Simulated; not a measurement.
# Ni4N2, LDA: a self-consistent calculation at fixed positions

Program: an electronic-structure code (development build), plane waves with its own PAW datasets. The cell is a known structure type with other elements put in, at an estimated volume. It was generated, and needn't be a real material.

## Input

Lengths are in Å, energies in eV and positions fractional. Keys for the starting density, mixing and convergence are left out.

```yaml
crystal:
  lattice:
    - [4.64094268, 0.0, 0.0]
    - [0.0, 4.64094268, 0.0]
    - [0.0, 0.0, 2.84751891]
  atoms:
    - { symbol: Ni, position: [0.296, 0.296, 0.0], spin: 2, spin_axis: [0.0, 0.0, 1.0] }
    - { symbol: Ni, position: [0.204, 0.796, 0.5], spin: 2, spin_axis: [0.0, 0.0, 1.0] }
    - { symbol: Ni, position: [0.704, 0.704, 0.0], spin: 2, spin_axis: [0.0, 0.0, 1.0] }
    - { symbol: Ni, position: [0.796, 0.204, 0.5], spin: 2, spin_axis: [0.0, 0.0, 1.0] }
    - { symbol: "N", position: [0.0, 0.0, 0.0] }
    - { symbol: "N", position: [0.5, 0.5, 0.5] }
kpoints:
  mp_grid: { grid: [4, 4, 6], shift: [0.5, 0.5, 0.0] }
magnetization:
  noncollinear: true
  spin_orbit: false
scf:
  occupations: { method: fermi_dirac }
hamiltonian:
  pseudopotentials: { kind: paw }
  xc: lda
basis:
  ecutwfc: 420
```

## Result

- Free energy: -23840.1106 eV per cell, -3973.3518 eV per atom (its zero depends on the PAW datasets)
- Energy extrapolated to zero smearing: -23839.9930 eV per cell
- Valence electrons: 82
- k-points at the start of the run: 12
- Spin: spinor wavefunctions, with every site's spin moment under 0.01 μB

Electrons near each atom are the smooth valence density's integral over a sphere (radii in Å: Ni 1.38, N 1.02). The spheres may overlap, only waves up to 11 Å⁻¹ are summed, and the values aren't ionic charges.

| Atom | Electrons |
|---|---|
| Ni 1 | 18.08 |
| Ni 2 | 18.08 |
| Ni 3 | 18.08 |
| Ni 4 | 18.08 |
| N 5 | 4.97 |
| N 6 | 4.97 |

Long-wave Fourier components of the smooth valence density, as its integral over the cell times exp(-iG·r), in electrons:

| h k l | d, Å | Re | Im |
|---|---|---|---|
| 1 1 0 | 3.282 | 11.5 | 0.00 |
| 1 -1 0 | 3.282 | 11.5 | 0.00 |
| 0 1 1 | 2.427 | -8.39 | 0.00 |
| 0 1 -1 | 2.427 | -8.39 | 0.00 |
| 1 0 1 | 2.427 | -8.39 | 0.00 |
| 1 0 -1 | 2.427 | -8.39 | 0.00 |
| 0 2 0 | 2.321 | -34.1 | 0.00 |
| 2 0 0 | 2.321 | -34.1 | 0.00 |
| 1 1 1 | 2.151 | -40.8 | 0.00 |
| 1 1 -1 | 2.151 | -40.8 | 0.00 |
| 1 -1 1 | 2.151 | 40.8 | 0.00 |
| 1 -1 -1 | 2.151 | 40.8 | 0.00 |
| 1 2 0 | 2.075 | 22.7 | 0.00 |
| 1 -2 0 | 2.075 | -22.7 | 0.00 |

This state isn't known to be the ground state.
